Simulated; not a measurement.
# Mn2Ni2O8, PBE +U: a self-consistent calculation at fixed positions

Program: an electronic-structure code (development build), plane waves with its own PAW datasets. The cell is a known structure type with other elements put in, at an estimated volume. It was generated, and needn't be a real material.

## Input

Lengths are in Å, energies in eV and positions fractional. Keys for the starting density, mixing and convergence are left out.

```yaml
crystal:
  lattice:
    - [0.0, 3.69447512, 0.0]
    - [6.02911744, -1.84723756, 0.0]
    - [1.94596222, 0.0, -6.13444503]
  atoms:
    - { symbol: Mn, position: [0.1947, 0.3894, 0.2012] }
    - { symbol: Mn, position: [0.8053, 0.6106, 0.7988] }
    - { symbol: Ni, position: [0.1023, 0.2046, 0.7709] }
    - { symbol: Ni, position: [0.8977, 0.7954, 0.2291] }
    - { symbol: O, position: [0.262, 0.524, 0.854] }
    - { symbol: O, position: [0.738, 0.476, 0.146] }
    - { symbol: O, position: [0.362, 0.724, 0.201] }
    - { symbol: O, position: [0.638, 0.276, 0.799] }
    - { symbol: O, position: [0.058, 0.116, 0.131] }
    - { symbol: O, position: [0.942, 0.884, 0.869] }
    - { symbol: O, position: [0.135, 0.27, 0.489] }
    - { symbol: O, position: [0.865, 0.73, 0.511] }
kpoints:
  mp_grid: { grid: [5, 3, 3], shift: [0.0, 0.5, 0.5] }
magnetization:
  spin_polarized: true
scf:
  occupations: { method: fermi_dirac, width: 0.0364 }
hamiltonian:
  pseudopotentials: { kind: paw }
  xc: pbe
  hubbard:
    projectors: all-electron-ortho-atomic
    sites:
      - { species: Mn, l: d, u_eff: 5.59 }
      - { species: Ni, l: d, u_eff: 1.97 }
basis:
  ecutwfc: 420
```

## Result

- Free energy: -23997.8137 eV per cell, -1999.8178 eV per atom (its zero depends on the PAW datasets)
- Energy extrapolated to zero smearing: -23997.7956 eV per cell
- Valence electrons: 114
- k-points at the start of the run: 23
- Spin: collinear
- Total spin moment of the cell: about 6.0 μB

Electrons near each atom are the smooth valence density's integral over a sphere (radii in Å: Mn 1.40, Ni 1.38, O 0.95). The spheres may overlap, only waves up to 11 Å⁻¹ are summed, and the values aren't ionic charges. The spin moments are the program's own, from other spheres that don't overlap.

| Atom | Electrons | Spin moment, μB |
|---|---|---|
| Mn 1 | 15.61 | 2.94 |
| Mn 2 | 15.61 | 2.94 |
| Ni 3 | 18.54 | 0.63 |
| Ni 4 | 18.54 | 0.63 |
| O 5 | 5.68 | -0.26 |
| O 6 | 5.68 | -0.26 |
| O 7 | 5.57 | -0.27 |
| O 8 | 5.57 | -0.27 |
| O 9 | 5.61 | -0.24 |
| O 10 | 5.61 | -0.24 |
| O 11 | 5.65 | -0.38 |
| O 12 | 5.65 | -0.38 |

Long-wave Fourier components of the smooth valence density, as its integral over the cell times exp(-iG·r), in electrons:

| h k l | d, Å | Re | Im |
|---|---|---|---|
| 0 0 1 | 6.134 | 18.9 | 0.00 |
| 0 1 0 | 5.747 | -16.8 | 0.00 |
| 0 1 1 | 5.019 | 12.7 | 0.00 |
| 0 1 -1 | 3.676 | -20.7 | 0.00 |
| 1 0 0 | 3.517 | 38.7 | 0.00 |
| 1 -1 0 | 3.517 | 38.7 | 0.00 |
| 1 0 1 | 3.181 | -2.27 | 0.00 |
| 1 -1 -1 | 3.181 | -2.27 | 0.00 |
| 0 1 2 | 3.127 | 5.71 | 0.00 |
| 0 0 2 | 3.067 | -44.1 | 0.00 |
| 0 2 1 | 2.970 | 36.1 | 0.00 |
| 1 0 -1 | 2.936 | 6.89 | 0.00 |
| 1 -1 1 | 2.936 | 6.89 | 0.00 |
| 0 2 0 | 2.873 | -25.7 | 0.00 |

This state isn't known to be the ground state.
